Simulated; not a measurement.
# Na2O4Rh2, r2SCAN with spin-orbit coupling: a self-consistent calculation at fixed positions

Program: an electronic-structure code (development build), plane waves with its own PAW datasets. The cell matches entry 1540092 of the Crystallography Open Database, at 0.993 times its volume per atom.

## Input

Lengths are in Å, energies in eV and positions fractional. Keys for the starting density, mixing and convergence are left out.

```yaml
crystal:
  lattice:
    - [1.544834, 2.675735, 0.0]
    - [4.634504, -2.675735, 0.0]
    - [0.0, -1.78382, 5.163412]
  atoms:
    - { symbol: Na, position: [0.0, 0.0, 0.0] }
    - { symbol: Na, position: [0.5, 0.5, 0.0] }
    - { symbol: O, position: [0.351, 0.883, 0.702] }
    - { symbol: O, position: [0.851, 0.383, 0.702] }
    - { symbol: O, position: [0.149, 0.617, 0.298] }
    - { symbol: O, position: [0.649, 0.117, 0.298] }
    - { symbol: Rh, position: [0.25, 0.25, 0.5], spin: 1, spin_axis: [0.0, -0.32654, 0.94518] }
    - { symbol: Rh, position: [0.75, 0.75, 0.5], spin: 1, spin_axis: [0.0, -0.32654, 0.94518] }
kpoints:
  mp_grid: { grid: [6, 4, 4], shift: [0.5, 0.5, 0.5] }
magnetization:
  noncollinear: true
  spin_orbit: true
scf:
  occupations: { method: fermi_dirac }
hamiltonian:
  pseudopotentials: { kind: paw_fr }
  xc: r2scan
basis:
  ecutwfc: 500
```

## Result

- Free energy: -18068.5382 eV per cell, -2258.5673 eV per atom (its zero depends on the PAW datasets)
- Energy extrapolated to zero smearing: -18068.5382 eV per cell
- Valence electrons: 76
- k-points at the start of the run: 48
- Spin: spinor wavefunctions, with every site's spin moment under 0.01 μB

Electrons near each atom are the smooth valence density's integral over a sphere (radii in Å: Na 1.40, O 0.95, Rh 1.40). The spheres may overlap, only waves up to 11 Å⁻¹ are summed, and the values aren't ionic charges.

| Atom | Electrons |
|---|---|
| Na 1 | 8.52 |
| Na 2 | 8.52 |
| O 3 | 5.72 |
| O 4 | 5.72 |
| O 5 | 5.72 |
| O 6 | 5.72 |
| Rh 7 | 16.60 |
| Rh 8 | 16.60 |

Long-wave Fourier components of the smooth valence density, as its integral over the cell times exp(-iG·r), in electrons:

| h k l | d, Å | Re | Im |
|---|---|---|---|
| 0 0 1 | 5.163 | -19.2 | 0.00 |
| 1 -1 -1 | 2.637 | -4.75 | 0.00 |
| 0 2 0 | 2.637 | -4.75 | 0.00 |
| 1 1 0 | 2.637 | -4.75 | 0.00 |
| 0 0 2 | 2.582 | 17.6 | 0.00 |
| 1 -1 0 | 2.529 | 15.1 | 0.00 |
| 0 2 1 | 2.529 | 15.1 | 0.00 |
| 1 1 -1 | 2.529 | 15.1 | 0.00 |
| 1 -1 -2 | 2.201 | 39.3 | 0.00 |
| 0 2 -1 | 2.201 | 39.3 | 0.00 |
| 1 1 1 | 2.201 | 39.3 | 0.00 |
| 1 -1 1 | 2.025 | 2.83 | 0.00 |
| 0 2 2 | 2.025 | 2.83 | 0.00 |
| 1 1 -2 | 2.025 | 2.83 | 0.00 |

This state isn't known to be the ground state.
